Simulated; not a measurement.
# Sc4Ni2Se10, PBE: a self-consistent calculation at fixed positions

Program: an electronic-structure code (development build), plane waves with its own PAW datasets. The cell is a known structure type with other elements put in, at an estimated volume. It was generated, and needn't be a real material.

## Input

Lengths are in Å, energies in eV and positions fractional. Keys for the starting density, mixing and convergence are left out.

```yaml
crystal:
  lattice:
    - [3.452334, 0.0, 0.0]
    - [0.0, 5.875096, 0.0]
    - [-0.14413, 0.0, 15.580545]
  atoms:
    - { symbol: Sc, position: [0.7559, 0.5182, 0.88681] }
    - { symbol: Sc, position: [0.7441, 0.5182, 0.61319] }
    - { symbol: Sc, position: [0.2441, 0.4818, 0.11319] }
    - { symbol: Sc, position: [0.2559, 0.4818, 0.38681] }
    - { symbol: Ni, position: [0.25, 0.533, 0.75] }
    - { symbol: Ni, position: [0.75, 0.467, 0.25] }
    - { symbol: Se, position: [0.2441, 0.257, 0.96328] }
    - { symbol: Se, position: [0.2559, 0.257, 0.53672] }
    - { symbol: Se, position: [0.7559, 0.743, 0.03672] }
    - { symbol: Se, position: [0.7441, 0.743, 0.46328] }
    - { symbol: Se, position: [0.2465, 0.818, 0.85148] }
    - { symbol: Se, position: [0.2535, 0.818, 0.64852] }
    - { symbol: Se, position: [0.7535, 0.182, 0.14852] }
    - { symbol: Se, position: [0.7465, 0.182, 0.35148] }
    - { symbol: Se, position: [0.75, 0.259, 0.75] }
    - { symbol: Se, position: [0.25, 0.741, 0.25] }
kpoints:
  mp_grid: { grid: [5, 3, 2], shift: [0.5, 0.5, 0.0] }
magnetization:
  spin_polarized: false
scf:
  occupations: { method: fermi_dirac }
  lower_state_search: "off"
hamiltonian:
  pseudopotentials: { kind: paw }
  xc: pbe
basis:
  ecutwfc: 420
```

## Result

- Free energy: -74926.5241 eV per cell, -4682.9078 eV per atom (its zero depends on the PAW datasets)
- Energy extrapolated to zero smearing: -74926.3466 eV per cell
- Valence electrons: 240
- k-points at the start of the run: 12
- Spin: not polarised

Electrons near each atom are the smooth valence density's integral over a sphere (radii in Å: Sc 1.40, Ni 1.38, Se 1.40). The spheres may overlap, only waves up to 11 Å⁻¹ are summed, and the values aren't ionic charges.

| Atom | Electrons |
|---|---|
| Sc 1 | 9.98 |
| Sc 2 | 9.98 |
| Sc 3 | 9.98 |
| Sc 4 | 9.98 |
| Ni 5 | 18.04 |
| Ni 6 | 18.04 |
| Se 7 | 15.02 |
| Se 8 | 15.02 |
| Se 9 | 15.02 |
| Se 10 | 15.02 |
| Se 11 | 15.08 |
| Se 12 | 15.08 |
| Se 13 | 15.08 |
| Se 14 | 15.08 |
| Se 15 | 15.09 |
| Se 16 | 15.09 |

Long-wave Fourier components of the smooth valence density, as its integral over the cell times exp(-iG·r), in electrons:

| h k l | d, Å | Re | Im |
|---|---|---|---|
| 0 0 2 | 7.790 | -22.1 | 0.00 |
| 0 1 0 | 5.875 | -49.5 | 0.00 |
| 0 1 1 | 5.497 | -9.65 | 0.00 |
| 0 1 -1 | 5.497 | 9.65 | 0.00 |
| 0 1 2 | 4.691 | 18.9 | 0.00 |
| 0 1 -2 | 4.691 | 18.9 | 0.00 |
| 0 0 4 | 3.895 | 14.5 | 0.00 |
| 0 1 3 | 3.891 | -5.01 | 0.00 |
| 0 1 -3 | 3.891 | 5.01 | 0.00 |
| 1 0 -1 | 3.377 | -32.1 | 0.00 |
| 1 0 1 | 3.364 | 38.2 | 0.00 |
| 0 1 4 | 3.246 | -20.0 | 0.00 |
| 0 1 -4 | 3.246 | -20.0 | 0.00 |
| 1 1 0 | 2.976 | 20.4 | 0.00 |

This state isn't known to be the ground state.
